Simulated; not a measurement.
# Se4TiZr, a composed functional: a self-consistent calculation at fixed positions

Program: an electronic-structure code (development build), plane waves with its own PAW datasets. The cell matches entry 1523424 of the Crystallography Open Database, at 1.013 times its volume per atom.

## Input

Lengths are in Å, energies in eV and positions fractional. Keys for the starting density, mixing and convergence are left out.

```yaml
crystal:
  lattice:
    - [6.126402, 0.0, 0.0]
    - [0.0, 3.68488, 0.0]
    - [0.0, 0.0, 6.226835]
  atoms:
    - { symbol: Se, position: [0.25, 0.0, 0.33] }
    - { symbol: Se, position: [0.75, 0.0, 0.67] }
    - { symbol: Ti, position: [0.0, 0.0, 0.0] }
    - { symbol: Se, position: [0.25, 0.5, 0.83] }
    - { symbol: Se, position: [0.75, 0.5, 0.17] }
    - { symbol: Zr, position: [0.0, 0.5, 0.5] }
kpoints:
  mp_grid: { grid: [3, 5, 3], shift: [0.0, 0.5, 0.5] }
magnetization:
  spin_polarized: false
scf:
  occupations: { method: cold, width: 0.0336 }
  lower_state_search: "off"
hamiltonian:
  pseudopotentials: { kind: paw }
  xc: { exchange: { pbe: 0.29, rpw86: 0.71 }, correlation: lda }
basis:
  ecutwfc: 420
```

## Result

- Free energy: -28925.5659 eV per cell, -4820.9277 eV per atom (its zero depends on the PAW datasets)
- Energy extrapolated to zero smearing: -28925.5659 eV per cell
- Valence electrons: 88
- k-points at the start of the run: 15
- Spin: not polarised

Electrons near each atom are the smooth valence density's integral over a sphere (radii in Å: Se 1.40, Ti 1.40, Zr 1.40). The spheres may overlap, only waves up to 11 Å⁻¹ are summed, and the values aren't ionic charges.

| Atom | Electrons |
|---|---|
| Se 1 | 15.21 |
| Se 2 | 15.21 |
| Ti 3 | 10.86 |
| Se 4 | 15.15 |
| Se 5 | 15.15 |
| Zr 6 | 10.20 |

Long-wave Fourier components of the smooth valence density, as its integral over the cell times exp(-iG·r), in electrons:

| h k l | d, Å | Re | Im |
|---|---|---|---|
| 0 0 1 | 6.227 | 0.54 | 0.00 |
| 1 0 0 | 6.126 | 20.0 | 0.00 |
| 1 0 1 | 4.367 | 0.86 | 0.00 |
| 1 0 -1 | 4.367 | 0.91 | 0.00 |
| 0 1 0 | 3.685 | 1.11 | 0.00 |
| 0 1 1 | 3.171 | -8.01 | 0.00 |
| 0 1 -1 | 3.171 | -8.01 | 0.00 |
| 1 1 0 | 3.158 | 1.31 | 0.00 |
| 1 -1 0 | 3.158 | 1.31 | 0.00 |
| 0 0 2 | 3.113 | -10.4 | 0.00 |
| 2 0 0 | 3.063 | -30.9 | 0.00 |
| 1 1 1 | 2.816 | -24.5 | 0.00 |
| 1 1 -1 | 2.816 | 49.1 | 0.00 |
| 1 -1 1 | 2.816 | -24.5 | 0.00 |

This state isn't known to be the ground state.
